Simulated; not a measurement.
# Ag6Pd2, PBE: a self-consistent calculation at fixed positions

Program: an electronic-structure code (development build), plane waves with its own PAW datasets. The cell is a known structure type with other elements put in, then strained and with its atoms displaced. It was generated, and needn't be a real material.

## Input

Lengths are in Å, energies in eV and positions fractional. Keys for the starting density, mixing and convergence are left out.

```yaml
crystal:
  lattice:
    - [5.052833, -0.082879, -0.085275]
    - [-0.082879, 5.162825, -0.063347]
    - [-0.085275, -0.063347, 5.24217]
  atoms:
    - { symbol: Ag, position: [0.23028, 0.024539, 0.503646] }
    - { symbol: Ag, position: [0.493754, 0.760214, 0.011391] }
    - { symbol: Ag, position: [0.742282, 0.003804, 0.498085] }
    - { symbol: Ag, position: [0.483797, 0.262129, 0.993721] }
    - { symbol: Ag, position: [0.986196, 0.476361, 0.768279] }
    - { symbol: Ag, position: [0.96924, 0.494382, 0.224292] }
    - { symbol: Pd, position: [0.973158, 0.001859, 0.012265] }
    - { symbol: Pd, position: [0.496199, 0.496168, 0.495955] }
kpoints:
  mp_grid: { grid: [4, 4, 4], shift: [0.5, 0.5, 0.0] }
magnetization:
  spin_polarized: false
scf:
  occupations: { method: fermi_dirac }
  lower_state_search: "off"
hamiltonian:
  pseudopotentials: { kind: paw }
  xc: pbe
basis:
  ecutwfc: 420
```

## Result

- Free energy: -59488.1020 eV per cell, -7436.0128 eV per atom (its zero depends on the PAW datasets)
- Energy extrapolated to zero smearing: -59488.0635 eV per cell
- Valence electrons: 150
- k-points at the start of the run: 32
- Spin: not polarised

Electrons near each atom are the smooth valence density's integral over a sphere (radii in Å: Ag 1.40, Pd 1.40). The spheres may overlap, only waves up to 11 Å⁻¹ are summed, and the values aren't ionic charges.

| Atom | Electrons |
|---|---|
| Ag 1 | 18.15 |
| Ag 2 | 18.13 |
| Ag 3 | 18.17 |
| Ag 4 | 18.15 |
| Ag 5 | 18.17 |
| Ag 6 | 18.18 |
| Pd 7 | 17.27 |
| Pd 8 | 17.21 |

Long-wave Fourier components of the smooth valence density, as its integral over the cell times exp(-iG·r), in electrons:

| h k l | d, Å | Re | Im |
|---|---|---|---|
| 0 0 1 | 5.239 | 4.43 | -1.83 |
| 0 1 0 | 5.160 | -0.20 | -6.44 |
| 1 0 0 | 5.049 | 0.74 | 4.56 |
| 0 1 -1 | 3.723 | -9.11 | 2.99 |
| 1 0 -1 | 3.698 | -1.30 | 0.91 |
| 1 -1 0 | 3.670 | 2.08 | 1.69 |
| 0 1 1 | 3.631 | -2.63 | 1.77 |
| 1 0 1 | 3.575 | 2.94 | 1.16 |
| 1 1 0 | 3.550 | -2.77 | -3.78 |
| 1 -1 -1 | 3.015 | -4.57 | 2.67 |
| 1 1 -1 | 2.997 | -2.80 | 1.71 |
| 1 -1 1 | 2.996 | -6.06 | 0.41 |
| 1 1 1 | 2.885 | -4.09 | -0.75 |
| 0 0 2 | 2.619 | 43.8 | -3.05 |

This state isn't known to be the ground state.
